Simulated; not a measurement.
# HfSc, revPBE: a self-consistent calculation at fixed positions

Program: an electronic-structure code (development build), plane waves with its own PAW datasets. The cell is a known structure type with other elements put in, at an estimated volume. It was generated, and needn't be a real material.

## Input

Lengths are in Å, energies in eV and positions fractional. Keys for the starting density, mixing and convergence are left out.

```yaml
crystal:
  lattice:
    - [0.0, 2.7152, 2.7152]
    - [2.7152, 0.0, 2.7152]
    - [2.7152, 2.7152, 0.0]
  atoms:
    - { symbol: Hf, position: [0.5, 0.5, 0.5] }
    - { symbol: Sc, position: [0.0, 0.0, 0.0] }
kpoints:
  mp_grid: { grid: [6, 6, 6], shift: [0.0, 0.0, 0.0] }
magnetization:
  spin_polarized: false
scf:
  occupations: { method: cold, width: 0.0151 }
  lower_state_search: "off"
hamiltonian:
  pseudopotentials: { kind: paw }
  xc: revpbe
basis:
  ecutwfc: 420
```

## Result

- Free energy: -17866.3799 eV per cell, -8933.1900 eV per atom (its zero depends on the PAW datasets)
- Energy extrapolated to zero smearing: -17866.3798 eV per cell
- Valence electrons: 37
- k-points at the start of the run: 16
- Spin: not polarised

Electrons near each atom are the smooth valence density's integral over a sphere (radii in Å: Hf 1.40, Sc 1.40). The spheres may overlap, only waves up to 11 Å⁻¹ are summed, and the values aren't ionic charges.

| Atom | Electrons |
|---|---|
| Hf 1 | 24.24 |
| Sc 2 | 10.08 |

Long-wave Fourier components of the smooth valence density, as its integral over the cell times exp(-iG·r), in electrons:

| h k l | d, Å | Re | Im |
|---|---|---|---|
| 0 1 0 | 3.135 | -11.3 | 0.00 |
| 1 0 0 | 3.135 | -11.3 | 0.00 |
| 1 1 1 | 3.135 | -11.3 | 0.00 |
| 0 0 1 | 3.135 | -11.3 | 0.00 |
| 0 1 1 | 2.715 | 22.0 | 0.00 |
| 1 0 1 | 2.715 | 22.0 | 0.00 |
| 1 1 0 | 2.715 | 22.0 | 0.00 |
| 1 1 2 | 1.920 | 15.5 | 0.00 |
| 1 2 1 | 1.920 | 15.5 | 0.00 |
| 1 -1 0 | 1.920 | 15.5 | 0.00 |
| 2 1 1 | 1.920 | 15.5 | 0.00 |
| 0 1 -1 | 1.920 | 15.5 | 0.00 |
| 1 0 -1 | 1.920 | 15.5 | 0.00 |
| 0 2 1 | 1.637 | -6.24 | 0.00 |

This state isn't known to be the ground state.
